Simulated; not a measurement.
# Ta2O5, r2SCAN with spin-orbit coupling: a self-consistent calculation at fixed positions

Program: an electronic-structure code (development build), plane waves with its own PAW datasets. The cell is strained, with displaced atoms. It was generated, and needn't be a real material.

## Input

Lengths are in Å, energies in eV and positions fractional. Keys for the starting density, mixing and convergence are left out.

```yaml
crystal:
  lattice:
    - [2.65795554, 2.3951257, 0.00010597]
    - [2.6623352, -2.3999957, 0.00025697]
    - [1.8611046, -0.00152526, -5.67405352]
  atoms:
    - { symbol: Ta, position: [0.22113147, 0.21044511, 0.73174004] }
    - { symbol: Ta, position: [0.78531282, 0.77854025, 0.275047] }
    - { symbol: O, position: [0.34654293, 0.02281972, 0.06723216] }
    - { symbol: O, position: [0.97364661, 0.63476843, 0.93557005] }
    - { symbol: O, position: [0.76299045, 0.41076729, 0.67711185] }
    - { symbol: O, position: [0.58917501, 0.23077387, 0.3200064] }
    - { symbol: O, position: [0.1933811, 0.79661206, 0.50602332] }
kpoints:
  mp_grid: { grid: [5, 5, 3], shift: [0.5, 0.5, 0.5] }
magnetization:
  noncollinear: true
  spin_orbit: true
scf:
  occupations: { method: fermi_dirac }
hamiltonian:
  pseudopotentials: { kind: paw_fr }
  xc: r2scan
basis:
  ecutwfc: 500
```

## Result

- Free energy: -22686.1103 eV per cell, -3240.8729 eV per atom (its zero depends on the PAW datasets)
- Energy extrapolated to zero smearing: -22686.1093 eV per cell
- Valence electrons: 56
- k-points at the start of the run: 38
- Spin: spinor wavefunctions, with every site's spin moment under 0.01 μB

Electrons near each atom are the smooth valence density's integral over a sphere (radii in Å: Ta 1.40, O 0.95). The spheres may overlap, only waves up to 11 Å⁻¹ are summed, and the values aren't ionic charges.

| Atom | Electrons |
|---|---|
| Ta 1 | 11.56 |
| Ta 2 | 11.61 |
| O 3 | 5.73 |
| O 4 | 5.72 |
| O 5 | 5.93 |
| O 6 | 5.95 |
| O 7 | 5.79 |

Long-wave Fourier components of the smooth valence density, as its integral over the cell times exp(-iG·r), in electrons:

| h k l | d, Å | Re | Im |
|---|---|---|---|
| 0 0 1 | 5.674 | -2.82 | 0.14 |
| 0 1 0 | 3.482 | 2.58 | 0.32 |
| 1 0 0 | 3.476 | 2.95 | -0.40 |
| 0 1 1 | 3.300 | 10.8 | -5.86 |
| 1 0 1 | 3.295 | 11.2 | 4.89 |
| 0 0 2 | 2.837 | -6.65 | -0.03 |
| 0 1 -1 | 2.719 | -6.60 | 7.03 |
| 1 0 -1 | 2.716 | -6.59 | -7.75 |
| 1 1 1 | 2.634 | -1.19 | -0.47 |
| 1 1 0 | 2.528 | -7.62 | -0.22 |
| 0 1 2 | 2.475 | -2.13 | 7.51 |
| 1 0 2 | 2.473 | -1.92 | -7.41 |
| 1 -1 0 | 2.398 | -1.80 | -15.4 |
| 1 1 2 | 2.271 | -3.76 | -0.90 |

This state isn't known to be the ground state.
